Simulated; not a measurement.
# CoO2, r2SCAN: a self-consistent calculation at fixed positions

Program: an electronic-structure code (development build), plane waves with its own PAW datasets. The cell is a known structure type with other elements put in, at an estimated volume. It was generated, and needn't be a real material.

## Input

Lengths are in Å, energies in eV and positions fractional. Keys for the starting density, mixing and convergence are left out.

```yaml
crystal:
  lattice:
    - [0.0, 2.359814, 2.359814]
    - [2.359814, 0.0, 2.359814]
    - [2.359814, 2.359814, 0.0]
  atoms:
    - { symbol: Co, position: [0.0, 0.0, 0.0] }
    - { symbol: O, position: [0.25, 0.25, 0.25] }
    - { symbol: O, position: [0.75, 0.75, 0.75] }
kpoints:
  mp_grid: { grid: [7, 7, 7], shift: [0.0, 0.0, 0.0] }
magnetization:
  spin_polarized: false
scf:
  occupations: { method: fermi_dirac }
  lower_state_search: "off"
hamiltonian:
  pseudopotentials: { kind: paw }
  xc: r2scan
basis:
  ecutwfc: 500
```

## Result

- Free energy: -6265.2214 eV per cell, -2088.4071 eV per atom (its zero depends on the PAW datasets)
- Energy extrapolated to zero smearing: -6265.1914 eV per cell
- Valence electrons: 29
- k-points at the start of the run: 20
- Spin: not polarised

Electrons near each atom are the smooth valence density's integral over a sphere (radii in Å: Co 1.39, O 0.95). The spheres may overlap, only waves up to 11 Å⁻¹ are summed, and the values aren't ionic charges.

| Atom | Electrons |
|---|---|
| Co 1 | 17.15 |
| O 2 | 5.57 |
| O 3 | 5.57 |

Long-wave Fourier components of the smooth valence density, as the integral over the cell of the density times exp(-iG·r), in electrons:

| h k l | d, Å | Re | Im |
|---|---|---|---|
| 0 0 1 | 2.725 | 11.8 | 0.00 |
| 0 1 0 | 2.725 | 11.8 | 0.00 |
| 1 0 0 | 2.725 | 11.8 | 0.00 |
| 1 1 1 | 2.725 | 11.8 | 0.00 |
| 0 1 1 | 2.360 | 3.57 | 0.00 |
| 1 0 1 | 2.360 | 3.57 | 0.00 |
| 1 1 0 | 2.360 | 3.57 | 0.00 |
| 0 1 -1 | 1.669 | 12.4 | 0.00 |
| 1 0 -1 | 1.669 | 12.4 | 0.00 |
| 1 1 2 | 1.669 | 12.4 | 0.00 |
| 1 2 1 | 1.669 | 12.4 | 0.00 |
| 1 -1 0 | 1.669 | 12.4 | 0.00 |
| 2 1 1 | 1.669 | 12.4 | 0.00 |
| 0 1 2 | 1.423 | 6.58 | 0.00 |

This state isn't known to be the ground state. Spin polarisation was switched off, and a magnetic state may lie much lower.
